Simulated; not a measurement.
# C2Ir2Ba, r2SCAN: a self-consistent calculation at fixed positions

Program: an electronic-structure code (development build), plane waves with its own PAW datasets. The cell is a known structure type with other elements put in, at an estimated volume. It was generated, and needn't be a real material.

## Input

Lengths are in Å, energies in eV and positions fractional. Keys for the starting density, mixing and convergence are left out.

```yaml
crystal:
  lattice:
    - [0.0, 3.66270454, 0.0]
    - [3.66270454, 0.0, 0.0]
    - [1.83135227, 1.83135227, -5.8347097]
  atoms:
    - { symbol: C, position: [0.3523, 0.3523, 0.2954] }
    - { symbol: C, position: [0.6477, 0.6477, 0.7046] }
    - { symbol: Ir, position: [0.75, 0.25, 0.5] }
    - { symbol: Ir, position: [0.25, 0.75, 0.5] }
    - { symbol: Ba, position: [0.0, 0.0, 0.0] }
kpoints:
  mp_grid: { grid: [5, 5, 3], shift: [0.5, 0.5, 0.0] }
magnetization:
  spin_polarized: false
scf:
  occupations: { method: fermi_dirac }
  lower_state_search: "off"
hamiltonian:
  pseudopotentials: { kind: paw }
  xc: r2scan
basis:
  ecutwfc: 500
```

## Result

- Free energy: -30364.1015 eV per cell, -6072.8203 eV per atom (its zero depends on the PAW datasets)
- Energy extrapolated to zero smearing: -30364.0805 eV per cell
- Valence electrons: 52
- k-points at the start of the run: 24
- Spin: not polarised

Electrons near each atom are the smooth valence density's integral over a sphere (radii in Å: C 1.06, Ir 1.40, Ba 1.40). The spheres may overlap, only waves up to 11 Å⁻¹ are summed, and the values aren't ionic charges.

| Atom | Electrons |
|---|---|
| C 1 | 3.70 |
| C 2 | 3.70 |
| Ir 3 | 16.46 |
| Ir 4 | 16.46 |
| Ba 5 | 7.43 |

Long-wave Fourier components of the smooth valence density, as its integral over the cell times exp(-iG·r), in electrons:

| h k l | d, Å | Re | Im |
|---|---|---|---|
| 0 0 1 | 5.835 | -23.9 | 0.00 |
| 0 1 0 | 3.495 | 1.08 | 0.00 |
| 0 1 1 | 3.495 | 1.08 | 0.00 |
| 1 0 0 | 3.495 | 1.08 | 0.00 |
| 1 0 1 | 3.495 | 1.08 | 0.00 |
| 0 0 2 | 2.917 | 18.5 | 0.00 |
| 0 1 2 | 2.667 | 6.26 | 0.00 |
| 0 1 -1 | 2.667 | 6.26 | 0.00 |
| 1 0 2 | 2.667 | 6.26 | 0.00 |
| 1 0 -1 | 2.667 | 6.26 | 0.00 |
| 1 1 1 | 2.590 | -10.5 | 0.00 |
| 1 -1 0 | 2.590 | -10.5 | 0.00 |
| 1 1 0 | 2.367 | 16.2 | 0.00 |
| 1 1 2 | 2.367 | 16.2 | 0.00 |

This state isn't known to be the ground state.
